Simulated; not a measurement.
# RbNbO3Zn4Au2Cu2, a composed functional: a self-consistent calculation at fixed positions

Program: an electronic-structure code (development build), plane waves with its own PAW datasets. The cell is a stack of two films. It was generated, and needn't be a real material.

## Input

Lengths are in Å, energies in eV and positions fractional. Keys for the starting density, mixing and convergence are left out.

```yaml
crystal:
  lattice:
    - [4.349054, -0.121258, -0.036155]
    - [0.136878, -4.257206, 0.021146]
    - [-0.093984, -0.055308, 11.353399]
  atoms:
    - { symbol: Rb, position: [0.030591, 0.767746, 0.255695] }
    - { symbol: Nb, position: [0.497916, 0.15425, 0.070859] }
    - { symbol: O, position: [0.513432, 0.227053, 0.272714] }
    - { symbol: O, position: [0.551102, 0.709527, 0.096466] }
    - { symbol: O, position: [0.038316, 0.215516, 0.086191] }
    - { symbol: Zn, position: [0.427514, 0.817818, 0.446778] }
    - { symbol: Zn, position: [0.96811, 0.349604, 0.708401] }
    - { symbol: Zn, position: [0.996106, 0.306072, 0.449351] }
    - { symbol: Zn, position: [0.425788, 0.850623, 0.740725] }
    - { symbol: Au, position: [0.50011, 0.291475, 0.589407] }
    - { symbol: Au, position: [0.039347, 0.883264, 0.871973] }
    - { symbol: Cu, position: [0.995295, 0.843082, 0.627087] }
    - { symbol: Cu, position: [0.547634, 0.321489, 0.859528] }
kpoints:
  mp_grid: { grid: [4, 4, 2], shift: [0.5, 0.5, 0.0] }
magnetization:
  spin_polarized: false
scf:
  occupations: { method: fermi_dirac }
  lower_state_search: "off"
hamiltonian:
  pseudopotentials: { kind: paw }
  xc: { exchange: r2scan, correlation: pbe }
basis:
  ecutwfc: 500
```

## Result

- Free energy: -62429.3060 eV per cell, -4802.2543 eV per atom (its zero depends on the PAW datasets)
- Energy extrapolated to zero smearing: -62429.2563 eV per cell
- Valence electrons: 164
- k-points at the start of the run: 16
- Spin: not polarised

Electrons near each atom are the smooth valence density's integral over a sphere (radii in Å: Rb 1.40, Nb 1.40, O 0.95, Zn 1.40, Au 1.40, Cu 1.40). The spheres may overlap, only waves up to 11 Å⁻¹ are summed, and the values aren't ionic charges.

| Atom | Electrons |
|---|---|
| Rb 1 | 7.58 |
| Nb 2 | 11.25 |
| O 3 | 5.49 |
| O 4 | 5.67 |
| O 5 | 5.62 |
| Zn 6 | 11.06 |
| Zn 7 | 11.58 |
| Zn 8 | 11.04 |
| Zn 9 | 11.71 |
| Au 10 | 18.04 |
| Au 11 | 17.87 |
| Cu 12 | 18.69 |
| Cu 13 | 18.52 |

Long-wave Fourier components of the smooth valence density, as its integral over the cell times exp(-iG·r), in electrons:

| h k l | d, Å | Re | Im |
|---|---|---|---|
| 0 0 1 | 11.352 | -9.80 | 40.0 |
| 0 0 2 | 5.676 | -1.62 | -8.57 |
| 1 0 0 | 4.342 | -6.19 | -5.33 |
| 0 1 0 | 4.252 | 16.1 | -12.6 |
| 1 0 -1 | 4.079 | -8.38 | -2.02 |
| 1 0 1 | 4.033 | -9.84 | 9.87 |
| 0 1 1 | 3.995 | 3.96 | -1.04 |
| 0 1 -1 | 3.968 | 4.79 | -7.85 |
| 0 0 3 | 3.784 | -10.4 | 2.11 |
| 1 0 -2 | 3.478 | -9.07 | 2.86 |
| 1 0 2 | 3.421 | -4.44 | -4.56 |
| 0 1 2 | 3.420 | 0.50 | -12.1 |
| 0 1 -2 | 3.386 | 0.22 | -6.51 |
| 1 1 0 | 3.134 | 20.9 | 13.0 |

This state isn't known to be the ground state.
